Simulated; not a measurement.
# ReBa2Cl6, PBEsol with spin-orbit coupling: a self-consistent calculation at fixed positions

Program: an electronic-structure code (development build), plane waves with its own PAW datasets. The cell is a known structure type with other elements put in, at an estimated volume. It was generated, and needn't be a real material.

## Input

Lengths are in Å, energies in eV and positions fractional. Keys for the starting density, mixing and convergence are left out.

```yaml
crystal:
  lattice:
    - [6.933034, 0.0, 0.0]
    - [-3.466517, 6.004189, 0.0]
    - [-3.466517, 2.001396, 5.88221]
  atoms:
    - { symbol: Re, position: [0.5, 0.5, 0.5001] }
    - { symbol: Ba, position: [0.7657, 0.2343, 0.297] }
    - { symbol: Ba, position: [0.2343, 0.7657, 0.703] }
    - { symbol: Cl, position: [0.37217, 0.26833, 0.25641] }
    - { symbol: Cl, position: [0.73167, 0.84743, 0.25641] }
    - { symbol: Cl, position: [0.15257, 0.62783, 0.25641] }
    - { symbol: Cl, position: [0.62783, 0.73167, 0.74359] }
    - { symbol: Cl, position: [0.26833, 0.15257, 0.74359] }
    - { symbol: Cl, position: [0.84743, 0.37217, 0.74359] }
kpoints:
  mp_grid: { grid: [3, 3, 3], shift: [0.0, 0.0, 0.0] }
magnetization:
  noncollinear: true
  spin_orbit: true
scf:
  occupations: { method: fermi_dirac }
hamiltonian:
  pseudopotentials: { kind: paw_fr }
  xc: pbesol
basis:
  ecutwfc: 420
```

## Result

- Free energy: -28875.9358 eV per cell, -3208.4373 eV per atom (its zero depends on the PAW datasets)
- Energy extrapolated to zero smearing: -28875.8586 eV per cell
- Valence electrons: 77
- k-points at the start of the run: 14
- Spin: spinor wavefunctions, with every site's spin moment under 0.01 μB

Electrons near each atom are the smooth valence density's integral over a sphere (radii in Å: Re 1.40, Ba 1.40, Cl 1.28). The spheres may overlap, only waves up to 11 Å⁻¹ are summed, and the values aren't ionic charges.

| Atom | Electrons |
|---|---|
| Re 1 | 13.53 |
| Ba 2 | 7.44 |
| Ba 3 | 7.44 |
| Cl 4 | 6.27 |
| Cl 5 | 6.27 |
| Cl 6 | 6.27 |
| Cl 7 | 6.27 |
| Cl 8 | 6.27 |
| Cl 9 | 6.27 |

Long-wave Fourier components of the smooth valence density, as its integral over the cell times exp(-iG·r), in electrons:

| h k l | d, Å | Re | Im |
|---|---|---|---|
| 0 0 1 | 5.882 | -18.2 | 0.01 |
| 0 1 0 | 5.684 | -13.8 | 0.00 |
| 1 0 0 | 5.684 | -13.8 | 0.00 |
| 1 -1 -1 | 5.684 | -13.8 | -0.01 |
| 0 1 1 | 4.964 | 5.42 | -0.01 |
| 1 0 -1 | 4.964 | 5.42 | 0.01 |
| 1 -1 0 | 4.964 | 5.42 | 0.00 |
| 0 1 -1 | 3.555 | 13.4 | 0.01 |
| 1 0 1 | 3.555 | 13.4 | -0.01 |
| 1 -1 -2 | 3.555 | 13.4 | 0.01 |
| 1 1 0 | 3.466 | 6.91 | 0.00 |
| 1 -2 -1 | 3.466 | 6.91 | 0.01 |
| 2 -1 -1 | 3.466 | 6.91 | 0.01 |
| 0 1 2 | 3.043 | -3.56 | 0.01 |

A later search on this cell and these settings reached a state 1.8 meV per atom lower, so the state above isn't the ground state.
